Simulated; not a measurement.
# Cd2Tb2F12O, a composed functional: a self-consistent calculation at fixed positions

Program: an electronic-structure code (development build), plane waves with its own PAW datasets. The cell is a crystal's, with a point defect. It was generated, and needn't be a real material.

## Input

Lengths are in Å, energies in eV and positions fractional. Keys for the starting density, mixing and convergence are left out.

```yaml
crystal:
  lattice:
    - [5.225534, -0.045292, -0.004543]
    - [-0.045292, 5.304906, 0.080993]
    - [-0.006738, 0.12013, 7.834491]
  atoms:
    - { symbol: Cd, position: [0.999827, 0.992736, 0.502474] }
    - { symbol: Cd, position: [0.008007, 0.006455, 0.006125] }
    - { symbol: Tb, position: [0.497669, 0.500031, 0.74638], spin: 6.0 }
    - { symbol: Tb, position: [0.494624, 0.497535, 0.251187], spin: 6.0 }
    - { symbol: F, position: [0.206497, 0.259168, 0.318637] }
    - { symbol: F, position: [0.736943, 0.20092, 0.821331] }
    - { symbol: F, position: [0.800661, 0.733252, 0.32904] }
    - { symbol: F, position: [0.26614, 0.801068, 0.824596] }
    - { symbol: F, position: [0.806771, 0.74668, 0.682186] }
    - { symbol: F, position: [0.266835, 0.810019, 0.175043] }
    - { symbol: F, position: [0.199397, 0.267686, 0.678598] }
    - { symbol: F, position: [0.747176, 0.192388, 0.174916] }
    - { symbol: F, position: [0.346504, 0.694787, 0.504822] }
    - { symbol: F, position: [0.30465, 0.360508, 0.996045] }
    - { symbol: F, position: [0.650832, 0.309892, 0.496618] }
    - { symbol: F, position: [0.69714, 0.645214, 0.995794] }
    - { symbol: O, position: [0.979824, 0.528228, 0.492576] }
kpoints:
  mp_grid: { grid: [4, 4, 3], shift: [0.5, 0.5, 0.0] }
magnetization:
  spin_polarized: true
scf:
  occupations: { method: fermi_dirac, width: 0.1276 }
hamiltonian:
  pseudopotentials: { kind: paw }
  xc:
    exchange: { pbe: { weight: 1.0, kappa: 0.527, mu: 0.184 } }
    correlation: lda
basis:
  ecutwfc: 420
```

## Result

- Free energy: -46818.5167 eV per cell, -2754.0304 eV per atom (its zero depends on the PAW datasets)
- Energy extrapolated to zero smearing: -46818.3133 eV per cell
- Valence electrons: 168
- k-points at the start of the run: 24
- Spin: collinear
- Total spin moment of the cell: about 16.0 μB

Electrons near each atom are the smooth valence density's integral over a sphere (radii in Å: Cd 1.40, Tb 1.40, F 0.96, O 0.95). The spheres may overlap, only waves up to 11 Å⁻¹ are summed, and the values aren't ionic charges. The spin moments are the program's own, from other spheres that don't overlap.

| Atom | Electrons | Spin moment, μB |
|---|---|---|
| Cd 1 | 18.53 | 0.01 |
| Cd 2 | 18.52 | 0.01 |
| Tb 3 | 16.91 | 6.18 |
| Tb 4 | 16.87 | 6.12 |
| F 5 | 6.75 | 0.10 |
| F 6 | 6.72 | 0.07 |
| F 7 | 6.71 | 0.24 |
| F 8 | 6.71 | 0.07 |
| F 9 | 6.72 | 0.18 |
| F 10 | 6.73 | 0.06 |
| F 11 | 6.73 | 0.12 |
| F 12 | 6.71 | 0.06 |
| F 13 | 6.71 | 0.15 |
| F 14 | 6.71 | 0.05 |
| F 15 | 6.70 | 0.18 |
| F 16 | 6.70 | 0.06 |
| O 17 | 5.13 | 1.75 |

Long-wave Fourier components of the smooth valence density, as its integral over the cell times exp(-iG·r), in electrons:

| h k l | d, Å | Re | Im |
|---|---|---|---|
| 0 0 1 | 7.832 | -5.61 | 0.00 |
| 0 1 0 | 5.303 | -7.74 | 0.91 |
| 1 0 0 | 5.225 | 2.86 | -1.11 |
| 0 1 1 | 4.454 | 5.72 | -3.11 |
| 1 0 -1 | 4.349 | -5.47 | -0.99 |
| 1 0 1 | 4.344 | -6.03 | -2.13 |
| 0 1 -1 | 4.330 | 7.30 | -1.55 |
| 0 0 2 | 3.916 | 3.28 | -0.94 |
| 1 -1 0 | 3.754 | 55.5 | -1.54 |
| 1 1 0 | 3.690 | 55.2 | 0.47 |
| 1 -1 -1 | 3.416 | 2.48 | 2.63 |
| 1 1 1 | 3.365 | 5.35 | -2.75 |
| 1 -1 1 | 3.356 | 1.37 | 2.29 |
| 1 1 -1 | 3.312 | 6.53 | -2.64 |

This state isn't known to be the ground state. An open f shell has many self-consistent states, and a run often ends in a higher one.
